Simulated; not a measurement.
# Cu2, PBE: a self-consistent calculation at fixed positions

Program: an electronic-structure code (development build), plane waves with its own PAW datasets. The system is an isolated atom, molecule or cluster in a periodic box.

## Input

Lengths are in Å, energies in eV and positions fractional. Keys for the starting density, mixing and convergence are left out.

```yaml
crystal:
  lattice:
    - [6.329719, 0.0, 0.0]
    - [0.0, 6.795539, 0.0]
    - [0.0, 0.0, 10.013735]
  atoms:
    - { symbol: Cu, position: [0.437095, 0.515935, 0.64524] }
    - { symbol: Cu, position: [0.336782, 0.571504, 0.906785] }
kpoints:
  mp_grid: { grid: [1, 1, 1], shift: [0.0, 0.0, 0.0] }
magnetization:
  spin_polarized: false
scf:
  occupations: { method: fermi_dirac }
  lower_state_search: "off"
hamiltonian:
  pseudopotentials: { kind: paw }
  xc: pbe
basis:
  ecutwfc: 420
```

## Result

- Free energy: -13245.2091 eV per cell, -6622.6046 eV per atom (its zero depends on the PAW datasets)
- Energy extrapolated to zero smearing: -13245.2046 eV per cell
- Valence electrons: 38
- k-points at the start of the run: 1
- Spin: not polarised

Electrons near each atom are the smooth valence density's integral over a sphere (radii in Å: Cu 1.40). The spheres may overlap, only waves up to 11 Å⁻¹ are summed, and the values aren't ionic charges.

| Atom | Electrons |
|---|---|
| Cu 1 | 17.93 |
| Cu 2 | 17.93 |

Long-wave Fourier components of the smooth valence density, as its integral over the cell times exp(-iG·r), in electrons:

| h k l | d, Å | Re | Im |
|---|---|---|---|
| 0 0 1 | 10.014 | 4.12 | 25.0 |
| 0 1 0 | 6.795 | -33.8 | 9.53 |
| 1 0 0 | 6.330 | -25.5 | -21.9 |
| 0 1 1 | 5.623 | -8.10 | -17.3 |
| 0 1 -1 | 5.623 | 3.09 | 27.6 |
| 1 0 1 | 5.350 | 15.7 | -25.8 |
| 1 0 -1 | 5.350 | -11.3 | 9.45 |
| 0 0 2 | 5.007 | 2.02 | -0.69 |
| 1 1 0 | 4.632 | 30.1 | 14.0 |
| 1 -1 0 | 4.632 | 16.4 | 24.6 |
| 1 1 1 | 4.204 | -6.85 | 24.5 |
| 1 1 -1 | 4.204 | 10.6 | -15.6 |
| 1 -1 1 | 4.204 | -22.6 | 21.1 |
| 1 -1 -1 | 4.204 | 7.84 | -3.52 |

This state isn't known to be the ground state.
